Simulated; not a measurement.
# Si2Cd2Li, PBEsol: a self-consistent calculation at fixed positions

Program: an electronic-structure code (development build), plane waves with its own PAW datasets. The cell is a known structure type with other elements put in, at an estimated volume. It was generated, and needn't be a real material.

## Input

Lengths are in Å, energies in eV and positions fractional. Keys for the starting density, mixing and convergence are left out.

```yaml
crystal:
  lattice:
    - [0.0, 4.146894, 0.0]
    - [4.146894, 0.0, 0.0]
    - [2.073447, 2.073447, -5.041583]
  atoms:
    - { symbol: Si, position: [0.375, 0.375, 0.25] }
    - { symbol: Si, position: [0.625, 0.625, 0.75] }
    - { symbol: Cd, position: [0.75, 0.25, 0.5] }
    - { symbol: Cd, position: [0.25, 0.75, 0.5] }
    - { symbol: Li, position: [0.0, 0.0, 0.0] }
kpoints:
  mp_grid: { grid: [5, 5, 4], shift: [0.0, 0.0, 0.5] }
magnetization:
  spin_polarized: false
scf:
  occupations: { method: cold, width: 0.0238 }
  lower_state_search: "off"
hamiltonian:
  pseudopotentials: { kind: paw }
  xc: pbesol
basis:
  ecutwfc: 420
```

## Result

- Free energy: -17812.0622 eV per cell, -3562.4124 eV per atom (its zero depends on the PAW datasets)
- Energy extrapolated to zero smearing: -17812.0621 eV per cell
- Valence electrons: 51
- k-points at the start of the run: 30
- Spin: not polarised

Electrons near each atom are the smooth valence density's integral over a sphere (radii in Å: Si 1.40, Cd 1.40, Li 1.40). The spheres may overlap, only waves up to 11 Å⁻¹ are summed, and the values aren't ionic charges.

| Atom | Electrons |
|---|---|
| Si 1 | 3.67 |
| Si 2 | 3.67 |
| Cd 3 | 19.29 |
| Cd 4 | 19.29 |
| Li 5 | 2.41 |

Long-wave Fourier components of the smooth valence density, as its integral over the cell times exp(-iG·r), in electrons:

| h k l | d, Å | Re | Im |
|---|---|---|---|
| 0 0 1 | 5.042 | -31.8 | 0.00 |
| 0 1 0 | 3.835 | -0.62 | 0.00 |
| 0 1 1 | 3.835 | -0.61 | 0.00 |
| 1 0 0 | 3.835 | -0.62 | 0.00 |
| 1 0 1 | 3.835 | -0.61 | 0.00 |
| 1 1 1 | 2.932 | -22.7 | 0.00 |
| 1 -1 0 | 2.932 | -22.7 | 0.00 |
| 0 1 2 | 2.611 | 2.64 | 0.00 |
| 0 1 -1 | 2.611 | 2.64 | 0.00 |
| 1 0 2 | 2.611 | 2.64 | 0.00 |
| 1 0 -1 | 2.611 | 2.64 | 0.00 |
| 1 1 0 | 2.535 | 25.2 | 0.00 |
| 1 1 2 | 2.535 | 25.2 | 0.00 |
| 1 -1 1 | 2.535 | 25.2 | 0.00 |

This state isn't known to be the ground state.
